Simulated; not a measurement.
# Sr4H8, PBE: a self-consistent calculation at fixed positions

Program: an electronic-structure code (development build), plane waves with its own PAW datasets. The cell matches entry 1010560 of the Crystallography Open Database, at 0.999 times its volume per atom.

## Input

Lengths are in Å, energies in eV and positions fractional. Keys for the starting density, mixing and convergence are left out.

```yaml
crystal:
  lattice:
    - [6.361026, 0.0, 0.0]
    - [0.0, 7.339568, 0.0]
    - [0.0, 0.0, 3.873189]
  atoms:
    - { symbol: Sr, position: [0.01, 0.11, 0.25] }
    - { symbol: Sr, position: [0.99, 0.89, 0.75] }
    - { symbol: Sr, position: [0.51, 0.39, 0.25] }
    - { symbol: Sr, position: [0.49, 0.61, 0.75] }
    - { symbol: H, position: [0.01, 0.43, 0.25] }
    - { symbol: H, position: [0.99, 0.57, 0.75] }
    - { symbol: H, position: [0.51, 0.07, 0.25] }
    - { symbol: H, position: [0.49, 0.93, 0.75] }
    - { symbol: H, position: [0.246, 0.742, 0.25] }
    - { symbol: H, position: [0.754, 0.258, 0.75] }
    - { symbol: H, position: [0.746, 0.758, 0.25] }
    - { symbol: H, position: [0.254, 0.242, 0.75] }
kpoints:
  mp_grid: { grid: [3, 3, 5], shift: [0.5, 0.5, 0.5] }
magnetization:
  spin_polarized: false
scf:
  occupations: { method: fermi_dirac }
  lower_state_search: "off"
hamiltonian:
  pseudopotentials: { kind: paw }
  xc: pbe
basis:
  ecutwfc: 420
```

## Result

- Free energy: -14294.5802 eV per cell, -1191.2150 eV per atom (its zero depends on the PAW datasets)
- Energy extrapolated to zero smearing: -14294.5617 eV per cell
- Valence electrons: 48
- k-points at the start of the run: 12
- Spin: not polarised

Electrons near each atom are the smooth valence density's integral over a sphere (radii in Å: Sr 1.40, H 0.66). The spheres may overlap, only waves up to 11 Å⁻¹ are summed, and the values aren't ionic charges.

| Atom | Electrons |
|---|---|
| Sr 1 | 8.29 |
| Sr 2 | 8.29 |
| Sr 3 | 8.29 |
| Sr 4 | 8.29 |
| H 5 | 0.55 |
| H 6 | 0.55 |
| H 7 | 0.55 |
| H 8 | 0.55 |
| H 9 | 0.58 |
| H 10 | 0.58 |
| H 11 | 0.58 |
| H 12 | 0.58 |

Long-wave Fourier components of the smooth valence density, as its integral over the cell times exp(-iG·r), in electrons:

| h k l | d, Å | Re | Im |
|---|---|---|---|
| 1 1 0 | 4.807 | 17.9 | 0.00 |
| 1 -1 0 | 4.807 | 17.9 | 0.00 |
| 0 2 0 | 3.670 | 3.01 | 0.00 |
| 0 1 1 | 3.425 | -11.5 | 0.00 |
| 0 1 -1 | 3.425 | 11.5 | 0.00 |
| 2 0 0 | 3.180 | 20.1 | 0.00 |
| 1 2 0 | 3.179 | -1.35 | 0.00 |
| 1 -2 0 | 3.179 | 1.35 | 0.00 |
| 1 1 1 | 3.016 | -0.54 | 0.00 |
| 1 1 -1 | 3.016 | 0.54 | 0.00 |
| 1 -1 1 | 3.016 | -0.54 | 0.00 |
| 1 -1 -1 | 3.016 | 0.54 | 0.00 |
| 2 1 0 | 2.918 | -1.53 | 0.00 |
| 2 -1 0 | 2.918 | 1.53 | 0.00 |

This state isn't known to be the ground state.
